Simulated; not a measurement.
# Cs2Br6Fe2, PBE: a self-consistent calculation at fixed positions

Program: an electronic-structure code (development build), plane waves with its own PAW datasets. The cell is a known structure type with other elements put in, at an estimated volume. It was generated, and needn't be a real material.

## Input

Lengths are in Å, energies in eV and positions fractional. Keys for the starting density, mixing and convergence are left out.

```yaml
crystal:
  lattice:
    - [3.698771, 6.406459, 0.0]
    - [-3.698771, 6.406459, 0.0]
    - [0.0, 0.0, 6.16632]
  atoms:
    - { symbol: Cs, position: [0.3333, 0.3334, 0.75] }
    - { symbol: Cs, position: [0.6666, 0.6667, 0.25] }
    - { symbol: Br, position: [0.15754, 0.15754, 0.25] }
    - { symbol: Br, position: [0.84246, 0.31508, 0.75] }
    - { symbol: Br, position: [0.68492, 0.15754, 0.25] }
    - { symbol: Br, position: [0.84246, 0.84246, 0.75] }
    - { symbol: Br, position: [0.15754, 0.68492, 0.25] }
    - { symbol: Br, position: [0.31508, 0.84246, 0.75] }
    - { symbol: Fe, position: [0.0, 0.0, 0.0] }
    - { symbol: Fe, position: [0.0, 0.0, 0.5] }
kpoints:
  mp_grid: { grid: [3, 3, 3], shift: [0.0, 0.0, 0.5] }
magnetization:
  spin_polarized: false
scf:
  occupations: { method: cold, width: 0.0644 }
  lower_state_search: "off"
hamiltonian:
  pseudopotentials: { kind: paw }
  xc: pbe
basis:
  ecutwfc: 420
```

## Result

- Free energy: -37009.5698 eV per cell, -3700.9570 eV per atom (its zero depends on the PAW datasets)
- Energy extrapolated to zero smearing: -37009.5698 eV per cell
- Valence electrons: 92
- k-points at the start of the run: 8
- Spin: not polarised

Electrons near each atom are the smooth valence density's integral over a sphere (radii in Å: Cs 1.40, Br 1.40, Fe 1.40). The spheres may overlap, only waves up to 11 Å⁻¹ are summed, and the values aren't ionic charges.

| Atom | Electrons |
|---|---|
| Cs 1 | 6.68 |
| Cs 2 | 6.68 |
| Br 3 | 6.10 |
| Br 4 | 6.11 |
| Br 5 | 6.11 |
| Br 6 | 6.10 |
| Br 7 | 6.11 |
| Br 8 | 6.11 |
| Fe 9 | 15.48 |
| Fe 10 | 15.48 |

Long-wave Fourier components of the smooth valence density, as its integral over the cell times exp(-iG·r), in electrons:

| h k l | d, Å | Re | Im |
|---|---|---|---|
| 0 1 0 | 6.407 | 30.7 | 0.00 |
| 1 0 0 | 6.407 | 30.7 | 0.00 |
| 1 1 0 | 6.407 | 30.7 | 0.00 |
| 0 1 1 | 4.443 | 1.97 | 0.00 |
| 0 1 -1 | 4.443 | -1.97 | 0.00 |
| 1 0 1 | 4.443 | 1.97 | 0.00 |
| 1 0 -1 | 4.443 | -1.97 | 0.00 |
| 1 1 1 | 4.443 | -1.97 | 0.00 |
| 1 1 -1 | 4.443 | 1.97 | 0.00 |
| 1 -1 0 | 3.699 | 25.9 | 0.01 |
| 1 2 0 | 3.699 | 25.9 | 0.00 |
| 2 1 0 | 3.699 | 25.9 | 0.00 |
| 0 2 0 | 3.203 | 10.8 | 0.00 |
| 2 0 0 | 3.203 | 10.8 | 0.00 |

This state isn't known to be the ground state.
